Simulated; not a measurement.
# F6Cu2Co3ScSn, PBE: a self-consistent calculation at fixed positions

Program: an electronic-structure code (development build), plane waves with its own PAW datasets. The cell is a stack of two films. It was generated, and needn't be a real material.

## Input

Lengths are in Å, energies in eV and positions fractional. Keys for the starting density, mixing and convergence are left out.

```yaml
crystal:
  lattice:
    - [4.783805, 0.030765, -0.083415]
    - [2.418546, 4.00953, -0.068859]
    - [-0.151315, -0.056872, 8.502633]
  atoms:
    - { symbol: F, position: [0.880049, 0.077462, 0.173248] }
    - { symbol: F, position: [0.61457, 0.212476, 0.392661] }
    - { symbol: F, position: [0.616878, 0.82693, 0.385536] }
    - { symbol: F, position: [0.879046, 0.696429, 0.168427] }
    - { symbol: F, position: [0.008114, 0.822059, 0.389243] }
    - { symbol: F, position: [0.485779, 0.082172, 0.171589] }
    - { symbol: Cu, position: [0.082998, 0.285661, 0.41946] }
    - { symbol: Cu, position: [0.415661, 0.621066, 0.135781] }
    - { symbol: Co, position: [0.746726, 0.957461, 0.281151] }
    - { symbol: Co, position: [0.268334, 0.486558, 0.65331] }
    - { symbol: Co, position: [0.940495, 0.152199, 0.829649] }
    - { symbol: Sc, position: [0.607817, 0.8125, 0.740464] }
    - { symbol: Sn, position: [0.276275, 0.475224, 0.91603] }
kpoints:
  mp_grid: { grid: [5, 5, 2], shift: [0.0, 0.0, 0.5] }
magnetization:
  spin_polarized: false
scf:
  occupations: { method: fermi_dirac }
  lower_state_search: "off"
hamiltonian:
  pseudopotentials: { kind: paw }
  xc: pbe
basis:
  ecutwfc: 420
```

## Result

- Free energy: -41603.5223 eV per cell, -3200.2709 eV per atom (its zero depends on the PAW datasets)
- Energy extrapolated to zero smearing: -41603.3545 eV per cell
- Valence electrons: 156
- k-points at the start of the run: 25
- Spin: not polarised

Electrons near each atom are the smooth valence density's integral over a sphere (radii in Å: F 0.96, Cu 1.40, Co 1.39, Sc 1.40, Sn 1.40). The spheres may overlap, only waves up to 11 Å⁻¹ are summed, and the values aren't ionic charges.

| Atom | Electrons |
|---|---|
| F 1 | 7.31 |
| F 2 | 7.44 |
| F 3 | 7.30 |
| F 4 | 7.37 |
| F 5 | 7.40 |
| F 6 | 7.38 |
| Cu 7 | 18.12 |
| Cu 8 | 18.47 |
| Co 9 | 32.09 |
| Co 10 | 16.58 |
| Co 11 | 16.31 |
| Sc 12 | 9.46 |
| Sn 13 | 12.66 |

Long-wave Fourier components of the smooth valence density, as its integral over the cell times exp(-iG·r), in electrons:

| h k l | d, Å | Re | Im |
|---|---|---|---|
| 0 0 1 | 8.498 | -3.94 | -25.2 |
| 0 0 2 | 4.249 | -29.3 | 12.4 |
| 1 1 0 | 4.126 | 1.43 | 26.3 |
| 1 0 0 | 4.080 | 3.59 | -0.76 |
| 0 1 0 | 3.994 | 0.74 | -3.48 |
| 1 1 -1 | 3.767 | 13.8 | -7.04 |
| 1 0 -1 | 3.712 | -33.4 | -8.30 |
| 1 1 1 | 3.659 | 32.8 | 4.76 |
| 1 0 1 | 3.645 | 10.7 | 5.58 |
| 0 1 -1 | 3.633 | -17.1 | 30.6 |
| 0 1 1 | 3.596 | 7.36 | -10.4 |
| 1 1 -2 | 3.016 | -10.5 | -1.18 |
| 1 0 -2 | 2.978 | 20.1 | -51.4 |
| 0 1 -2 | 2.929 | -45.6 | -33.9 |

This state isn't known to be the ground state.
